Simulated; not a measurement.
# Eu2Ge2CSe7Cd2, a composed functional: a self-consistent calculation at fixed positions

Program: an electronic-structure code (development build), plane waves with its own PAW datasets. The cell is a crystal's, with a point defect. It was generated, and needn't be a real material.

## Input

Lengths are in Å, energies in eV and positions fractional. Keys for the starting density, mixing and convergence are left out.

```yaml
crystal:
  lattice:
    - [-10.613829, -0.035193, -0.086224]
    - [0.009367, -5.292918, 3.322252]
    - [0.044151, 5.271228, 3.287713]
  atoms:
    - { symbol: Eu, position: [0.502118, 0.626437, 0.636783] }
    - { symbol: Eu, position: [0.994574, 0.643084, 0.640048] }
    - { symbol: Ge, position: [0.248858, 0.938472, 0.398904] }
    - { symbol: Ge, position: [0.759034, 0.386699, 0.946775] }
    - { symbol: C, position: [0.251435, 0.334557, 0.45971] }
    - { symbol: Se, position: [0.750628, 0.4487, 0.333294] }
    - { symbol: Se, position: [0.424565, 0.749638, 0.190502] }
    - { symbol: Se, position: [0.579304, 0.147026, 0.716329] }
    - { symbol: Se, position: [0.073572, 0.716546, 0.178297] }
    - { symbol: Se, position: [0.92127, 0.192028, 0.748003] }
    - { symbol: Se, position: [0.751173, 0.750447, 0.918421] }
    - { symbol: Se, position: [0.251133, 0.92104, 0.755216] }
    - { symbol: Cd, position: [0.247118, 0.384664, 0.032155] }
    - { symbol: Cd, position: [0.750699, 0.050012, 0.38415] }
kpoints:
  mp_grid: { grid: [2, 3, 3], shift: [0.5, 0.0, 0.0] }
magnetization:
  spin_polarized: false
scf:
  occupations: { method: fermi_dirac }
  lower_state_search: "off"
hamiltonian:
  pseudopotentials: { kind: paw }
  xc:
    exchange: { pbe: { weight: 1.0, kappa: 1.107, mu: 0.2789 } }
    correlation: pbesol
total_charge: -1
basis:
  ecutwfc: 420
```

## Result

- Free energy: -81819.8229 eV per cell, -5844.2731 eV per atom (its zero depends on the PAW datasets)
- Energy extrapolated to zero smearing: -81819.3711 eV per cell
- Valence electrons: 219
- k-points at the start of the run: 9
- Spin: not polarised

Electrons near each atom are the smooth valence density's integral over a sphere (radii in Å: Eu 1.40, Ge 1.40, C 1.06, Se 1.40, Cd 1.40). The spheres may overlap, only waves up to 11 Å⁻¹ are summed, and the values aren't ionic charges.

| Atom | Electrons |
|---|---|
| Eu 1 | 14.69 |
| Eu 2 | 14.72 |
| Ge 3 | 13.23 |
| Ge 4 | 13.46 |
| C 5 | 3.23 |
| Se 6 | 15.24 |
| Se 7 | 15.15 |
| Se 8 | 15.10 |
| Se 9 | 15.17 |
| Se 10 | 15.27 |
| Se 11 | 15.18 |
| Se 12 | 15.21 |
| Cd 13 | 18.69 |
| Cd 14 | 18.80 |

Long-wave Fourier components of the smooth valence density, as its integral over the cell times exp(-iG·r), in electrons:

| h k l | d, Å | Re | Im |
|---|---|---|---|
| 1 0 0 | 10.613 | 1.40 | 12.9 |
| 0 1 0 | 5.620 | -4.95 | 17.2 |
| 0 0 1 | 5.586 | -1.69 | 12.8 |
| 2 0 0 | 5.306 | -45.0 | 1.99 |
| 0 1 -1 | 5.282 | -40.3 | -8.69 |
| 1 -1 0 | 4.988 | -28.6 | -5.69 |
| 1 0 -1 | 4.979 | 14.2 | -8.16 |
| 1 1 0 | 4.946 | 18.2 | -8.71 |
| 1 0 1 | 4.909 | -5.43 | -6.66 |
| 1 1 -1 | 4.741 | -25.8 | 8.07 |
| 1 -1 1 | 4.716 | 22.2 | 11.9 |
| 2 0 -1 | 3.881 | -16.9 | -25.0 |
| 2 -1 0 | 3.878 | -14.0 | -27.7 |
| 2 1 0 | 3.839 | -12.1 | 24.9 |

This state isn't known to be the ground state.
